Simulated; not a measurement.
# In8Yb2Ni2, PBE: a self-consistent calculation at fixed positions

Program: an electronic-structure code (development build), plane waves with its own PAW datasets. The cell is strained, with displaced atoms. It was generated, and needn't be a real material.

## Input

Lengths are in Å, energies in eV and positions fractional. Keys for the starting density, mixing and convergence are left out.

```yaml
crystal:
  lattice:
    - [4.537635, 0.023922, 0.085053]
    - [2.223656, -8.187636, -0.263412]
    - [-0.140749, -0.268171, -7.201234]
  atoms:
    - { symbol: In, position: [0.528586, 0.998493, 0.979] }
    - { symbol: In, position: [0.439964, 0.034222, 0.489744] }
    - { symbol: In, position: [0.887664, 0.146892, 0.731744] }
    - { symbol: In, position: [0.074514, 0.869514, 0.281512] }
    - { symbol: Yb, position: [0.148984, 0.767411, 0.730367] }
    - { symbol: Yb, position: [0.903217, 0.236771, 0.222122] }
    - { symbol: In, position: [0.334912, 0.386122, 0.993423] }
    - { symbol: In, position: [0.637551, 0.633674, 0.41509] }
    - { symbol: In, position: [0.615494, 0.626313, 0.054223] }
    - { symbol: In, position: [0.36114, 0.367223, 0.58757] }
    - { symbol: Ni, position: [0.760457, 0.441424, 0.781286] }
    - { symbol: Ni, position: [0.292142, 0.555539, 0.240344] }
kpoints:
  mp_grid: { grid: [4, 3, 3], shift: [0.0, 0.0, 0.0] }
magnetization:
  spin_polarized: false
scf:
  occupations: { method: fermi_dirac }
  lower_state_search: "off"
hamiltonian:
  pseudopotentials: { kind: paw }
  xc: pbe
basis:
  ecutwfc: 420
```

## Result

- Free energy: -84051.8486 eV per cell, -7004.3207 eV per atom (its zero depends on the PAW datasets)
- Energy extrapolated to zero smearing: -84051.7130 eV per cell
- Valence electrons: 188
- k-points at the start of the run: 19
- Spin: not polarised

Electrons near each atom are the smooth valence density's integral over a sphere (radii in Å: In 1.40, Yb 1.40, Ni 1.38). The spheres may overlap, only waves up to 11 Å⁻¹ are summed, and the values aren't ionic charges.

| Atom | Electrons |
|---|---|
| In 1 | 11.45 |
| In 2 | 11.53 |
| In 3 | 11.64 |
| In 4 | 11.56 |
| Yb 5 | 21.99 |
| Yb 6 | 22.05 |
| In 7 | 11.74 |
| In 8 | 11.73 |
| In 9 | 11.89 |
| In 10 | 11.59 |
| Ni 11 | 17.68 |
| Ni 12 | 18.17 |

Long-wave Fourier components of the smooth valence density, as its integral over the cell times exp(-iG·r), in electrons:

| h k l | d, Å | Re | Im |
|---|---|---|---|
| 0 1 0 | 8.182 | -22.5 | -2.87 |
| 0 0 1 | 7.182 | 4.50 | -2.44 |
| 0 1 1 | 5.608 | -11.4 | -2.16 |
| 0 1 -1 | 5.210 | -6.10 | -8.02 |
| 1 0 0 | 4.380 | -3.00 | -5.99 |
| 1 1 0 | 4.361 | 38.6 | -6.26 |
| 0 2 0 | 4.091 | -0.12 | -2.09 |
| 1 0 -1 | 3.837 | 2.36 | 7.54 |
| 1 1 -1 | 3.755 | 4.45 | -2.27 |
| 1 1 1 | 3.700 | -4.74 | -3.05 |
| 0 2 1 | 3.674 | -16.1 | 2.40 |
| 1 0 1 | 3.649 | -7.38 | 9.64 |
| 0 0 2 | 3.591 | -38.6 | -6.94 |
| 1 -1 0 | 3.502 | -9.11 | 5.26 |

This state isn't known to be the ground state.
